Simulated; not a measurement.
# P2Ni2Ba, PBE +U: a self-consistent calculation at fixed positions

Program: an electronic-structure code (development build), plane waves with its own PAW datasets. The cell is a known structure type with other elements put in, at an estimated volume. It was generated, and needn't be a real material.

## Input

Lengths are in Å, energies in eV and positions fractional. Keys for the starting density, mixing and convergence are left out.

```yaml
crystal:
  lattice:
    - [0.0, 3.854205, 0.0]
    - [3.854205, 0.0, 0.0]
    - [1.927102, 1.927102, -6.13977]
  atoms:
    - { symbol: P, position: [0.3523, 0.3523, 0.2954] }
    - { symbol: P, position: [0.6477, 0.6477, 0.7046] }
    - { symbol: Ni, position: [0.75, 0.25, 0.5] }
    - { symbol: Ni, position: [0.25, 0.75, 0.5] }
    - { symbol: Ba, position: [0.0, 0.0, 0.0] }
kpoints:
  mp_grid: { grid: [5, 5, 3], shift: [0.0, 0.0, 0.0] }
magnetization:
  spin_polarized: false
scf:
  occupations: { method: tetrahedron }
  lower_state_search: "off"
hamiltonian:
  pseudopotentials: { kind: paw }
  xc: pbe
  hubbard: { projectors: atomic, sites: [{ species: Ni, l: d, u_eff: 3.38 }] }
basis:
  ecutwfc: 420
```

## Result

- Free energy: -19141.5195 eV per cell, -3828.3039 eV per atom (its zero depends on the PAW datasets)
- Valence electrons: 56
- k-points at the start of the run: 24
- Spin: not polarised

Electrons near each atom are the smooth valence density's integral over a sphere (radii in Å: P 1.39, Ni 1.38, Ba 1.40). The spheres may overlap, only waves up to 11 Å⁻¹ are summed, and the values aren't ionic charges.

| Atom | Electrons |
|---|---|
| P 1 | 4.68 |
| P 2 | 4.68 |
| Ni 3 | 17.99 |
| Ni 4 | 17.99 |
| Ba 5 | 7.45 |

Eigenvalues of the Hubbard occupation matrices (for one spin):

- Ni 3 3d: 0.90 0.91 0.91 0.93 0.93
- Ni 4 3d: 0.90 0.91 0.91 0.93 0.93

Long-wave Fourier components of the smooth valence density, as its integral over the cell times exp(-iG·r), in electrons:

| h k l | d, Å | Re | Im |
|---|---|---|---|
| 0 0 1 | 6.140 | -28.2 | 0.00 |
| 0 1 1 | 3.677 | 1.63 | 0.00 |
| 1 0 1 | 3.677 | 1.63 | 0.00 |
| 0 1 0 | 3.677 | 1.63 | 0.00 |
| 1 0 0 | 3.677 | 1.63 | 0.00 |
| 0 0 2 | 3.070 | 27.9 | 0.00 |
| 0 1 2 | 2.806 | 5.71 | 0.00 |
| 0 1 -1 | 2.806 | 5.71 | 0.00 |
| 1 0 2 | 2.806 | 5.71 | 0.00 |
| 1 0 -1 | 2.806 | 5.71 | 0.00 |
| 1 1 1 | 2.725 | -20.4 | 0.00 |
| 1 -1 0 | 2.725 | -20.4 | 0.00 |
| 1 1 0 | 2.491 | 26.4 | 0.00 |
| 1 1 2 | 2.491 | 26.4 | 0.00 |

This state isn't known to be the ground state.
